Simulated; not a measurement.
# S4Ge3Ta, HSE06: a self-consistent calculation at fixed positions

Program: an electronic-structure code (development build), plane waves with its own PAW datasets. The cell is a known structure type with other elements put in, at an estimated volume. It was generated, and needn't be a real material.

## Input

Lengths are in Å, energies in eV and positions fractional. Keys for the starting density, mixing and convergence are left out.

```yaml
crystal:
  lattice:
    - [-3.581475, 3.581475, 3.581475]
    - [3.581475, -3.581475, 3.581475]
    - [3.581475, 3.581475, -3.581475]
  atoms:
    - { symbol: S, position: [0.36, 0.36, 0.36] }
    - { symbol: S, position: [0.64, 0.0, 0.0] }
    - { symbol: S, position: [0.0, 0.0, 0.64] }
    - { symbol: S, position: [0.0, 0.64, 0.0] }
    - { symbol: Ge, position: [0.0, 0.5, 0.5] }
    - { symbol: Ge, position: [0.5, 0.0, 0.5] }
    - { symbol: Ge, position: [0.5, 0.5, 0.0] }
    - { symbol: Ta, position: [0.0, 0.0, 0.0] }
kpoints:
  mp_grid: { grid: [2, 2, 2], shift: [0, 0, 0] }
magnetization:
  spin_polarized: false
scf:
  occupations: { method: fermi_dirac }
hamiltonian:
  pseudopotentials: { kind: paw }
  xc: hse06
basis:
  ecutwfc: 420
```

## Result

The hybrid ran on the mesh above. Its free energy and density were then corrected to a 4×4×4 mesh, by adding the change that a PBE run showed between the two meshes.

- Free energy: -26430.0679 eV per cell, -3303.7585 eV per atom (its zero depends on the PAW datasets)
- Valence electrons: 79
- k-points at the start of the run: 3
- Spin: not polarised

Electrons near each atom are the smooth valence density's integral over a sphere (radii in Å: S 1.32, Ge 1.40, Ta 1.40). The spheres may overlap, only waves up to 11 Å⁻¹ are summed, and the values aren't ionic charges.

| Atom | Electrons |
|---|---|
| S 1 | 5.39 |
| S 2 | 5.39 |
| S 3 | 5.39 |
| S 4 | 5.39 |
| Ge 5 | 12.28 |
| Ge 6 | 12.28 |
| Ge 7 | 12.28 |
| Ta 8 | 11.67 |

Long-wave Fourier components of the smooth valence density, as its integral over the cell times exp(-iG·r), in electrons:

| h k l | d, Å | Re | Im |
|---|---|---|---|
| 0 0 1 | 5.065 | 1.25 | 0.00 |
| 0 1 0 | 5.065 | 1.25 | 0.00 |
| 0 1 -1 | 5.065 | 1.25 | 0.00 |
| 1 0 0 | 5.065 | 1.25 | 0.00 |
| 1 0 -1 | 5.065 | 1.25 | 0.00 |
| 1 -1 0 | 5.065 | 1.25 | 0.00 |
| 1 1 -1 | 3.582 | 30.5 | 0.00 |
| 1 -1 1 | 3.582 | 30.5 | 0.00 |
| 1 -1 -1 | 3.582 | 30.5 | 0.00 |
| 0 1 1 | 2.924 | -4.20 | 6.37 |
| 0 1 -2 | 2.924 | -4.20 | 6.37 |
| 1 0 1 | 2.924 | -4.20 | 6.37 |
| 1 0 -2 | 2.924 | -4.20 | 6.37 |
| 1 -2 0 | 2.924 | -4.20 | 6.37 |

This state isn't known to be the ground state.
